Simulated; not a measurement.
# O2Br2Bi2, a composed functional: a self-consistent calculation at fixed positions

Program: an electronic-structure code (development build), plane waves with its own PAW datasets. The cell is strained, with displaced atoms. It was generated, and needn't be a real material.

## Input

Lengths are in Å, energies in eV and positions fractional. Keys for the starting density, mixing and convergence are left out.

```yaml
crystal:
  lattice:
    - [3.946501, 0.00372, 0.021245]
    - [0.00372, 3.958078, -0.016723]
    - [0.043822, -0.034494, 8.218727]
  atoms:
    - { symbol: O, position: [0.001547, 0.984197, 0.00623] }
    - { symbol: O, position: [0.51133, 0.514807, 0.997888] }
    - { symbol: Br, position: [0.005361, 0.490268, 0.649888] }
    - { symbol: Br, position: [0.486109, 0.002986, 0.359366] }
    - { symbol: Bi, position: [0.015979, 0.492302, 0.144555] }
    - { symbol: Bi, position: [0.499744, 0.985467, 0.851887] }
kpoints:
  mp_grid: { grid: [5, 5, 3], shift: [0.0, 0.0, 0.5] }
magnetization:
  spin_polarized: false
scf:
  occupations: { method: fermi_dirac }
  lower_state_search: "off"
hamiltonian:
  pseudopotentials: { kind: paw }
  xc: { exchange: rpw86, correlation: lyp }
basis:
  ecutwfc: 420
```

## Result

- Free energy: -31717.2457 eV per cell, -5286.2076 eV per atom (its zero depends on the PAW datasets)
- Energy extrapolated to zero smearing: -31717.2457 eV per cell
- Valence electrons: 56
- k-points at the start of the run: 38
- Spin: not polarised

Electrons near each atom are the smooth valence density's integral over a sphere (radii in Å: O 0.95, Br 1.40, Bi 1.40). The spheres may overlap, only waves up to 11 Å⁻¹ are summed, and the values aren't ionic charges.

| Atom | Electrons |
|---|---|
| O 1 | 5.70 |
| O 2 | 5.71 |
| Br 3 | 6.06 |
| Br 4 | 6.06 |
| Bi 5 | 12.62 |
| Bi 6 | 12.60 |

Long-wave Fourier components of the smooth valence density, as its integral over the cell times exp(-iG·r), in electrons:

| h k l | d, Å | Re | Im |
|---|---|---|---|
| 0 0 1 | 8.218 | 20.1 | 0.23 |
| 0 0 2 | 4.109 | 2.71 | -0.23 |
| 0 1 0 | 3.958 | -0.02 | 1.06 |
| 1 0 0 | 3.946 | -0.03 | -1.19 |
| 0 1 -1 | 3.578 | 0.49 | -6.91 |
| 1 0 1 | 3.572 | -0.56 | -8.76 |
| 0 1 1 | 3.554 | -1.22 | 9.57 |
| 1 0 -1 | 3.543 | 1.18 | 8.77 |
| 0 1 -2 | 2.863 | 1.03 | -18.1 |
| 1 0 2 | 2.862 | -0.55 | -19.3 |
| 0 1 2 | 2.839 | -1.08 | 19.5 |
| 1 0 -2 | 2.831 | 0.60 | 20.1 |
| 1 1 0 | 2.797 | -10.9 | -0.85 |
| 1 -1 0 | 2.792 | -10.7 | 1.30 |

This state isn't known to be the ground state.
